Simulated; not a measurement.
# PbMnO3, r2SCAN: a self-consistent calculation at fixed positions

Program: an electronic-structure code (development build), plane waves with its own PAW datasets. The cell is a known structure type with other elements put in, at an estimated volume. It was generated, and needn't be a real material.

## Input

Lengths are in Å, energies in eV and positions fractional. Keys for the starting density, mixing and convergence are left out.

```yaml
crystal:
  lattice:
    - [3.88606768, 0.0, 0.0]
    - [0.0, 3.88606768, 0.0]
    - [0.0, 0.0, 4.16143494]
  atoms:
    - { symbol: Pb, position: [0.0, 0.0, 0.0] }
    - { symbol: Mn, position: [0.5, 0.5, 0.54] }
    - { symbol: O, position: [0.5, 0.5, 0.118] }
    - { symbol: O, position: [0.5, 0.0, 0.621] }
    - { symbol: O, position: [0.0, 0.5, 0.621] }
kpoints:
  mp_grid: { grid: [5, 5, 4], shift: [0.5, 0.5, 0.5] }
magnetization:
  spin_polarized: false
scf:
  occupations: { method: gaussian, width: 0.0101 }
  lower_state_search: "off"
hamiltonian:
  pseudopotentials: { kind: paw }
  xc: r2scan
basis:
  ecutwfc: 500
```

## Result

- Free energy: -17528.8084 eV per cell, -3505.7617 eV per atom (its zero depends on the PAW datasets)
- Energy extrapolated to zero smearing: -17528.8078 eV per cell
- Valence electrons: 47
- k-points at the start of the run: 12
- Spin: not polarised

Electrons near each atom are the smooth valence density's integral over a sphere (radii in Å: Pb 1.40, Mn 1.40, O 0.95). The spheres may overlap, only waves up to 11 Å⁻¹ are summed, and the values aren't ionic charges.

| Atom | Electrons |
|---|---|
| Pb 1 | 11.80 |
| Mn 2 | 15.40 |
| O 3 | 5.63 |
| O 4 | 5.66 |
| O 5 | 5.66 |

Long-wave Fourier components of the smooth valence density, as the integral over the cell of the density times exp(-iG·r), in electrons:

| h k l | d, Å | Re | Im |
|---|---|---|---|
| 0 0 1 | 4.161 | -5.67 | 6.57 |
| 0 1 0 | 3.886 | -7.43 | 0.00 |
| 1 0 0 | 3.886 | -7.43 | 0.00 |
| 0 1 1 | 2.840 | 13.5 | 0.45 |
| 0 1 -1 | 2.840 | 13.5 | -0.45 |
| 1 0 1 | 2.840 | 13.5 | 0.45 |
| 1 0 -1 | 2.840 | 13.5 | -0.45 |
| 1 1 0 | 2.748 | 12.2 | 0.00 |
| 1 -1 0 | 2.748 | 12.2 | 0.00 |
| 1 1 1 | 2.293 | 4.97 | -5.30 |
| 1 1 -1 | 2.293 | 4.97 | 5.30 |
| 1 -1 1 | 2.293 | 4.97 | -5.30 |
| 1 -1 -1 | 2.293 | 4.97 | 5.30 |
| 0 0 2 | 2.081 | 12.0 | -13.3 |

This state isn't known to be the ground state. Spin polarisation was switched off, and a magnetic state may lie much lower.
